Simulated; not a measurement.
# ZnGeLi2FeInCo2, PBE: a self-consistent calculation at fixed positions

Program: an electronic-structure code (development build), plane waves with its own PAW datasets. The cell is a stack of two films. It was generated, and needn't be a real material.

## Input

Lengths are in Å, energies in eV and positions fractional. Keys for the starting density, mixing and convergence are left out.

```yaml
crystal:
  lattice:
    - [4.172287, 0.007208, 0.003356]
    - [2.092386, 3.610806, -0.000297]
    - [0.00616, -0.004185, 7.63858]
  atoms:
    - { symbol: Zn, position: [0.730958, 0.875286, 0.059306] }
    - { symbol: Ge, position: [0.730302, 0.80382, 0.412097] }
    - { symbol: Li, position: [0.001992, 0.217838, 0.159778] }
    - { symbol: Li, position: [0.309167, 0.567624, 0.299332] }
    - { symbol: Fe, position: [0.440419, 0.685302, 0.573817] }
    - { symbol: In, position: [0.15465, 0.352428, 0.745132] }
    - { symbol: Co, position: [0.8712, 0.976556, 0.699028] }
    - { symbol: Co, position: [0.426721, 0.753346, 0.868944] }
kpoints:
  mp_grid: { grid: [5, 5, 3], shift: [0.5, 0.5, 0.5] }
magnetization:
  spin_polarized: false
scf:
  occupations: { method: fermi_dirac }
  lower_state_search: "off"
hamiltonian:
  pseudopotentials: { kind: paw }
  xc: pbe
basis:
  ecutwfc: 420
```

## Result

- Free energy: -28349.5099 eV per cell, -3543.6887 eV per atom (its zero depends on the PAW datasets)
- Energy extrapolated to zero smearing: -28349.3475 eV per cell
- Valence electrons: 95
- k-points at the start of the run: 38
- Spin: not polarised

Electrons near each atom are the smooth valence density's integral over a sphere (radii in Å: Zn 1.40, Ge 1.40, Li 1.40, Fe 1.40, In 1.40, Co 1.39). The spheres may overlap, only waves up to 11 Å⁻¹ are summed, and the values aren't ionic charges.

| Atom | Electrons |
|---|---|
| Zn 1 | 11.46 |
| Ge 2 | 13.56 |
| Li 3 | 2.80 |
| Li 4 | 3.13 |
| Fe 5 | 16.42 |
| In 6 | 12.00 |
| Co 7 | 17.14 |
| Co 8 | 17.03 |

Long-wave Fourier components of the smooth valence density, as its integral over the cell times exp(-iG·r), in electrons:

| h k l | d, Å | Re | Im |
|---|---|---|---|
| 0 0 1 | 7.639 | -8.01 | 29.9 |
| 0 0 2 | 3.819 | -4.27 | -2.57 |
| 1 1 0 | 3.617 | -1.87 | -2.45 |
| 0 1 0 | 3.607 | 12.3 | 35.9 |
| 1 0 0 | 3.606 | -10.7 | 9.79 |
| 1 1 1 | 3.270 | 0.64 | 11.0 |
| 1 1 -1 | 3.268 | -8.99 | -15.0 |
| 1 0 1 | 3.264 | 11.0 | -3.07 |
| 0 1 -1 | 3.263 | 7.67 | -7.92 |
| 0 1 1 | 3.260 | 0.76 | -2.02 |
| 1 0 -1 | 3.259 | -10.3 | -2.35 |
| 1 1 2 | 2.627 | 5.39 | -15.4 |
| 1 1 -2 | 2.625 | -14.0 | 0.15 |
| 1 0 2 | 2.625 | -11.7 | -2.15 |

This state isn't known to be the ground state.
